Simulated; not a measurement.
# Ge3F6, PBE: a self-consistent calculation at fixed positions

Program: an electronic-structure code (development build), plane waves with its own PAW datasets. The cell is a known structure type with other elements put in, then strained and with its atoms displaced. It was generated, and needn't be a real material.

## Input

Lengths are in Å, energies in eV and positions fractional. Keys for the starting density, mixing and convergence are left out.

```yaml
crystal:
  lattice:
    - [2.562406, 4.441688, 0.00305]
    - [-2.564025, 4.442622, 6.4e-05]
    - [0.003384, 0.002037, 5.806889]
  atoms:
    - { symbol: Ge, position: [0.441994, 0.516182, 0.310565] }
    - { symbol: Ge, position: [0.027004, 0.452639, 0.701609] }
    - { symbol: Ge, position: [0.533944, 0.02763, 0.998495] }
    - { symbol: F, position: [0.368612, 0.928444, 0.251359] }
    - { symbol: F, position: [0.701341, 0.380635, 0.559523] }
    - { symbol: F, position: [0.875981, 0.696686, 0.886414] }
    - { symbol: F, position: [0.302979, 0.080215, 0.770197] }
    - { symbol: F, position: [0.117644, 0.590664, 0.433216] }
    - { symbol: F, position: [0.601648, 0.326446, 0.086089] }
kpoints:
  mp_grid: { grid: [4, 4, 3], shift: [0.5, 0.0, 0.0] }
magnetization:
  spin_polarized: false
scf:
  occupations: { method: fermi_dirac }
  lower_state_search: "off"
hamiltonian:
  pseudopotentials: { kind: paw }
  xc: pbe
basis:
  ecutwfc: 420
```

## Result

- Free energy: -17721.8330 eV per cell, -1969.0926 eV per atom (its zero depends on the PAW datasets)
- Energy extrapolated to zero smearing: -17721.8115 eV per cell
- Valence electrons: 84
- k-points at the start of the run: 24
- Spin: not polarised

Electrons near each atom are the smooth valence density's integral over a sphere (radii in Å: Ge 1.40, F 0.96). The spheres may overlap, only waves up to 11 Å⁻¹ are summed, and the values aren't ionic charges.

| Atom | Electrons |
|---|---|
| Ge 1 | 15.44 |
| Ge 2 | 15.35 |
| Ge 3 | 14.53 |
| F 4 | 6.75 |
| F 5 | 6.75 |
| F 6 | 7.04 |
| F 7 | 6.92 |
| F 8 | 6.90 |
| F 9 | 7.00 |

Long-wave Fourier components of the smooth valence density, as its integral over the cell times exp(-iG·r), in electrons:

| h k l | d, Å | Re | Im |
|---|---|---|---|
| 0 0 1 | 5.807 | 3.19 | 0.93 |
| 1 1 0 | 4.442 | -13.4 | 3.99 |
| 0 1 0 | 4.441 | -14.6 | -5.02 |
| 1 0 0 | 4.439 | -14.6 | -4.24 |
| 1 1 1 | 3.529 | -8.66 | -20.7 |
| 1 0 1 | 3.529 | -18.1 | 31.3 |
| 0 1 -1 | 3.529 | 16.5 | -1.53 |
| 1 1 -1 | 3.527 | -18.6 | 30.0 |
| 0 1 1 | 3.526 | 28.2 | -0.59 |
| 1 0 -1 | 3.525 | -7.88 | -15.6 |
| 0 0 2 | 2.903 | -4.88 | 3.53 |
| 1 2 0 | 2.565 | -19.2 | -14.8 |
| 2 1 0 | 2.564 | -19.3 | 7.70 |
| 1 -1 0 | 2.563 | -18.2 | -11.4 |

This state isn't known to be the ground state.
